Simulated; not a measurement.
# Pd4As4Se4, PBE: a self-consistent calculation at fixed positions

Program: an electronic-structure code (development build), plane waves with its own PAW datasets. The cell is strained, with displaced atoms. It was generated, and needn't be a real material.

## Input

Lengths are in Å, energies in eV and positions fractional. Keys for the starting density, mixing and convergence are left out.

```yaml
crystal:
  lattice:
    - [6.301276, 0.046994, 0.061844]
    - [0.046994, 6.067169, -0.006462]
    - [0.061844, -0.006462, 6.169023]
  atoms:
    - { symbol: Pd, position: [0.994, 0.98904, 0.002803] }
    - { symbol: Pd, position: [0.502659, 0.018764, 0.477653] }
    - { symbol: Pd, position: [0.495567, 0.500879, 0.023146] }
    - { symbol: Pd, position: [0.989099, 0.480989, 0.467941] }
    - { symbol: As, position: [0.602079, 0.62135, 0.633892] }
    - { symbol: As, position: [0.879489, 0.379637, 0.10454] }
    - { symbol: As, position: [0.10986, 0.904072, 0.380995] }
    - { symbol: As, position: [0.377579, 0.11723, 0.878441] }
    - { symbol: Se, position: [0.383682, 0.358706, 0.401241] }
    - { symbol: Se, position: [0.127939, 0.630256, 0.882403] }
    - { symbol: Se, position: [0.89502, 0.105865, 0.605317] }
    - { symbol: Se, position: [0.605955, 0.887859, 0.132916] }
kpoints:
  mp_grid: { grid: [3, 3, 3], shift: [0.0, 0.0, 0.5] }
magnetization:
  spin_polarized: false
scf:
  occupations: { method: fermi_dirac }
  lower_state_search: "off"
hamiltonian:
  pseudopotentials: { kind: paw }
  xc: pbe
basis:
  ecutwfc: 420
```

## Result

- Free energy: -69195.0054 eV per cell, -5766.2504 eV per atom (its zero depends on the PAW datasets)
- Energy extrapolated to zero smearing: -69194.9051 eV per cell
- Valence electrons: 196
- k-points at the start of the run: 14
- Spin: not polarised

Electrons near each atom are the smooth valence density's integral over a sphere (radii in Å: Pd 1.40, As 1.40, Se 1.40). The spheres may overlap, only waves up to 11 Å⁻¹ are summed, and the values aren't ionic charges.

| Atom | Electrons |
|---|---|
| Pd 1 | 17.43 |
| Pd 2 | 17.62 |
| Pd 3 | 17.37 |
| Pd 4 | 17.30 |
| As 5 | 13.85 |
| As 6 | 13.99 |
| As 7 | 14.08 |
| As 8 | 13.88 |
| Se 9 | 15.23 |
| Se 10 | 15.02 |
| Se 11 | 15.18 |
| Se 12 | 15.12 |

Long-wave Fourier components of the smooth valence density, as its integral over the cell times exp(-iG·r), in electrons:

| h k l | d, Å | Re | Im |
|---|---|---|---|
| 1 0 0 | 6.300 | -0.98 | -1.37 |
| 0 0 1 | 6.168 | -0.92 | -6.63 |
| 0 1 0 | 6.067 | 4.78 | -4.13 |
| 1 0 1 | 4.452 | 2.98 | 1.18 |
| 1 1 0 | 4.404 | 1.66 | 1.11 |
| 1 0 -1 | 4.364 | -2.57 | -2.20 |
| 1 -1 0 | 4.337 | 2.91 | 0.22 |
| 0 1 -1 | 4.330 | -0.66 | 9.94 |
| 0 1 1 | 4.320 | -5.94 | 7.34 |
| 1 1 1 | 3.605 | 16.6 | 6.07 |
| 1 -1 1 | 3.574 | 10.6 | 3.03 |
| 1 1 -1 | 3.563 | 17.7 | -5.67 |
| 1 -1 -1 | 3.522 | 10.5 | -3.57 |
| 2 0 0 | 3.150 | 60.1 | 3.29 |

This state isn't known to be the ground state.
